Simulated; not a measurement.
# Tl4O10Ge2, r2SCAN: a self-consistent calculation at fixed positions

Program: an electronic-structure code (development build), plane waves with its own PAW datasets. The cell is a known structure type with other elements put in, at an estimated volume. It was generated, and needn't be a real material.

## Input

Lengths are in Å, energies in eV and positions fractional. Keys for the starting density, mixing and convergence are left out.

```yaml
crystal:
  lattice:
    - [0.0, 5.484334, 0.0]
    - [7.821142, -2.742167, 0.0]
    - [0.0, 0.0, -5.367519]
  atoms:
    - { symbol: Tl, position: [0.38585, 0.33554, 0.75] }
    - { symbol: Tl, position: [0.61415, 0.66446, 0.25] }
    - { symbol: Tl, position: [0.05031, 0.66446, 0.75] }
    - { symbol: Tl, position: [0.94969, 0.33554, 0.25] }
    - { symbol: O, position: [0.579, 0.0, 0.471] }
    - { symbol: O, position: [0.421, 0.0, 0.971] }
    - { symbol: O, position: [0.2638, 0.1916, 0.334] }
    - { symbol: O, position: [0.7362, 0.8084, 0.834] }
    - { symbol: O, position: [0.0722, 0.8084, 0.334] }
    - { symbol: O, position: [0.9278, 0.1916, 0.834] }
    - { symbol: Ge, position: [0.6862, 0.0, 0.7874] }
    - { symbol: Ge, position: [0.3138, 0.0, 0.2874] }
    - { symbol: O, position: [0.735, 0.506, 0.525] }
    - { symbol: O, position: [0.265, 0.494, 0.025] }
    - { symbol: O, position: [0.229, 0.494, 0.525] }
    - { symbol: O, position: [0.771, 0.506, 0.025] }
kpoints:
  mp_grid: { grid: [4, 3, 4], shift: [0.5, 0.5, 0.0] }
magnetization:
  spin_polarized: false
scf:
  occupations: { method: fermi_dirac, width: 0.0163 }
  lower_state_search: "off"
hamiltonian:
  pseudopotentials: { kind: paw }
  xc: r2scan
basis:
  ecutwfc: 500
```

## Result

- Free energy: -60114.1523 eV per cell, -3757.1345 eV per atom (its zero depends on the PAW datasets)
- Energy extrapolated to zero smearing: -60114.1507 eV per cell
- Valence electrons: 140
- k-points at the start of the run: 18
- Spin: not polarised

Electrons near each atom are the smooth valence density's integral over a sphere (radii in Å: Tl 1.40, O 0.95, Ge 1.40). The spheres may overlap, only waves up to 11 Å⁻¹ are summed, and the values aren't ionic charges.

| Atom | Electrons |
|---|---|
| Tl 1 | 11.13 |
| Tl 2 | 11.13 |
| Tl 3 | 11.13 |
| Tl 4 | 11.13 |
| O 5 | 5.83 |
| O 6 | 5.83 |
| O 7 | 5.71 |
| O 8 | 5.71 |
| O 9 | 5.71 |
| O 10 | 5.71 |
| Ge 11 | 15.08 |
| Ge 12 | 15.08 |
| O 13 | 5.60 |
| O 14 | 5.60 |
| O 15 | 5.60 |
| O 16 | 5.60 |

Long-wave Fourier components of the smooth valence density, as its integral over the cell times exp(-iG·r), in electrons:

| h k l | d, Å | Re | Im |
|---|---|---|---|
| 0 1 0 | 7.821 | -1.24 | 0.00 |
| 1 0 0 | 5.176 | -5.45 | 0.00 |
| 1 -1 0 | 5.176 | -5.45 | 0.00 |
| 0 2 0 | 3.911 | 20.5 | 0.00 |
| 1 1 0 | 3.779 | -27.2 | 0.00 |
| 1 -2 0 | 3.779 | -27.2 | 0.00 |
| 1 0 1 | 3.726 | -14.4 | 7.04 |
| 1 0 -1 | 3.726 | 14.4 | 7.04 |
| 1 -1 1 | 3.726 | -14.4 | 7.04 |
| 1 -1 -1 | 3.726 | 14.4 | 7.04 |
| 1 1 1 | 3.090 | -40.9 | -1.91 |
| 1 1 -1 | 3.090 | 40.9 | -1.91 |
| 1 -2 1 | 3.090 | -40.9 | -1.91 |
| 1 -2 -1 | 3.090 | 40.9 | -1.91 |

This state isn't known to be the ground state.
